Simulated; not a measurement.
# Pt2Ho2, a composed functional: a self-consistent calculation at fixed positions

Program: an electronic-structure code (development build), plane waves with its own PAW datasets. The cell is a known structure type with other elements put in, at an estimated volume. It was generated, and needn't be a real material.

## Input

Lengths are in Å, energies in eV and positions fractional. Keys for the starting density, mixing and convergence are left out.

```yaml
crystal:
  lattice:
    - [2.059929, 3.567898, 0.0]
    - [-2.059929, 3.567898, 0.0]
    - [0.0, 0.0, 4.978673]
  atoms:
    - { symbol: Pt, position: [0.0, 0.0, 0.0] }
    - { symbol: Pt, position: [0.0, 0.0, 0.5] }
    - { symbol: Ho, position: [0.33333, 0.33334, 0.25] }
    - { symbol: Ho, position: [0.66666, 0.66667, 0.75] }
kpoints:
  mp_grid: { grid: [3, 3, 2], shift: [0, 0, 0] }
magnetization:
  spin_polarized: false
scf:
  occupations: { method: fermi_dirac }
hamiltonian:
  pseudopotentials: { kind: paw }
  xc: { preset: r2scan0, exx: 0.378 }
basis:
  ecutwfc: 500
```

## Result

The hybrid ran on the mesh above. Its free energy and density were then corrected to a 5×5×4 mesh, by adding the change that an r2SCAN run showed between the two meshes.

- Free energy: -47706.6011 eV per cell, -11926.6503 eV per atom (its zero depends on the PAW datasets)
- Valence electrons: 78
- Spin: not polarised

Electrons near each atom are the smooth valence density's integral over a sphere (radii in Å: Pt 1.40, Ho 1.40). The spheres may overlap, only waves up to 11 Å⁻¹ are summed, and the values aren't ionic charges.

| Atom | Electrons |
|---|---|
| Pt 1 | 17.74 |
| Pt 2 | 17.74 |
| Ho 3 | 19.15 |
| Ho 4 | 19.15 |

Long-wave Fourier components of the smooth valence density, as the integral over the cell of the density times exp(-iG·r), in electrons:

| h k l | d, Å | Re | Im |
|---|---|---|---|
| 0 1 0 | 3.568 | 10.2 | -0.02 |
| 1 1 0 | 3.568 | 10.2 | -0.02 |
| 1 0 0 | 3.568 | 10.2 | 0.00 |
| 0 1 1 | 2.900 | -22.6 | 0.02 |
| 0 1 -1 | 2.900 | 22.6 | -0.01 |
| 1 0 1 | 2.900 | -22.6 | 0.00 |
| 1 0 -1 | 2.900 | 22.6 | 0.00 |
| 1 1 1 | 2.900 | 22.6 | -0.01 |
| 1 1 -1 | 2.900 | -22.6 | 0.02 |
| 0 0 2 | 2.489 | -5.64 | 0.00 |
| 1 2 0 | 2.060 | 32.5 | 0.00 |
| 1 -1 0 | 2.060 | 32.5 | 0.00 |
| 2 1 0 | 2.060 | 32.5 | 0.00 |
| 0 1 2 | 2.042 | 22.7 | 0.03 |

A later search on this cell and these settings reached a state 166 meV per atom lower, so the state above isn't the ground state. Spin polarisation was switched off, and a magnetic state may lie much lower.
